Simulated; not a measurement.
# Ba2WCoO6, PBE: a self-consistent calculation at fixed positions

Program: an electronic-structure code (development build), plane waves with its own PAW datasets. The cell is a crystal's, with a point defect. It was generated, and needn't be a real material.

## Input

Lengths are in Å, energies in eV and positions fractional. Keys for the starting density, mixing and convergence are left out.

```yaml
crystal:
  lattice:
    - [0.023122, 4.094793, 4.134534]
    - [4.034767, 0.092871, 4.064785]
    - [4.01704, 4.007317, 0.110599]
  atoms:
    - { symbol: Ba, position: [0.219612, 0.25482, 0.241206] }
    - { symbol: Ba, position: [0.758385, 0.749035, 0.765006] }
    - { symbol: W, position: [0.000416, 0.005111, 0.023906] }
    - { symbol: Co, position: [0.502261, 0.482584, 0.528592] }
    - { symbol: O, position: [0.753359, 0.240337, 0.267195] }
    - { symbol: O, position: [0.278719, 0.719373, 0.261695] }
    - { symbol: O, position: [0.262125, 0.745998, 0.756863] }
    - { symbol: O, position: [0.736828, 0.231022, 0.78692] }
    - { symbol: O, position: [0.247965, 0.267078, 0.722611] }
    - { symbol: O, position: [0.76495, 0.752523, 0.230222] }
kpoints:
  mp_grid: { grid: [4, 4, 4], shift: [0.5, 0.5, 0.5] }
magnetization:
  spin_polarized: false
scf:
  occupations: { method: fermi_dirac }
  lower_state_search: "off"
hamiltonian:
  pseudopotentials: { kind: paw }
  xc: pbe
total_charge: -1
basis:
  ecutwfc: 420
```

## Result

- Free energy: -30807.4153 eV per cell, -3080.7415 eV per atom (its zero depends on the PAW datasets)
- Energy extrapolated to zero smearing: -30807.2954 eV per cell
- Valence electrons: 88
- k-points at the start of the run: 32
- Spin: not polarised

Electrons near each atom are the smooth valence density's integral over a sphere (radii in Å: Ba 1.40, W 1.40, Co 1.39, O 0.95). The spheres may overlap, only waves up to 11 Å⁻¹ are summed, and the values aren't ionic charges.

| Atom | Electrons |
|---|---|
| Ba 1 | 7.50 |
| Ba 2 | 7.49 |
| W 3 | 12.98 |
| Co 4 | 17.29 |
| O 5 | 5.77 |
| O 6 | 5.70 |
| O 7 | 5.70 |
| O 8 | 5.73 |
| O 9 | 5.71 |
| O 10 | 5.72 |

Long-wave Fourier components of the smooth valence density, as its integral over the cell times exp(-iG·r), in electrons:

| h k l | d, Å | Re | Im |
|---|---|---|---|
| 1 1 1 | 4.729 | -6.47 | -0.64 |
| 1 0 0 | 4.694 | -4.10 | 0.30 |
| 0 1 0 | 4.586 | -5.34 | -1.88 |
| 0 0 1 | 4.560 | -3.25 | 0.99 |
| 1 1 0 | 4.041 | 23.1 | 2.50 |
| 0 1 1 | 4.014 | 23.0 | -1.09 |
| 1 0 1 | 4.002 | 23.1 | -2.76 |
| 2 1 1 | 2.909 | 16.5 | -2.24 |
| 1 2 1 | 2.862 | 16.3 | 0.41 |
| 1 1 2 | 2.835 | 15.5 | -0.56 |
| 1 0 -1 | 2.834 | 16.0 | 5.85 |
| 1 -1 0 | 2.833 | 16.5 | 1.92 |
| 0 1 -1 | 2.782 | 15.9 | 4.47 |
| 2 2 1 | 2.471 | -5.26 | -1.32 |

This state isn't known to be the ground state.
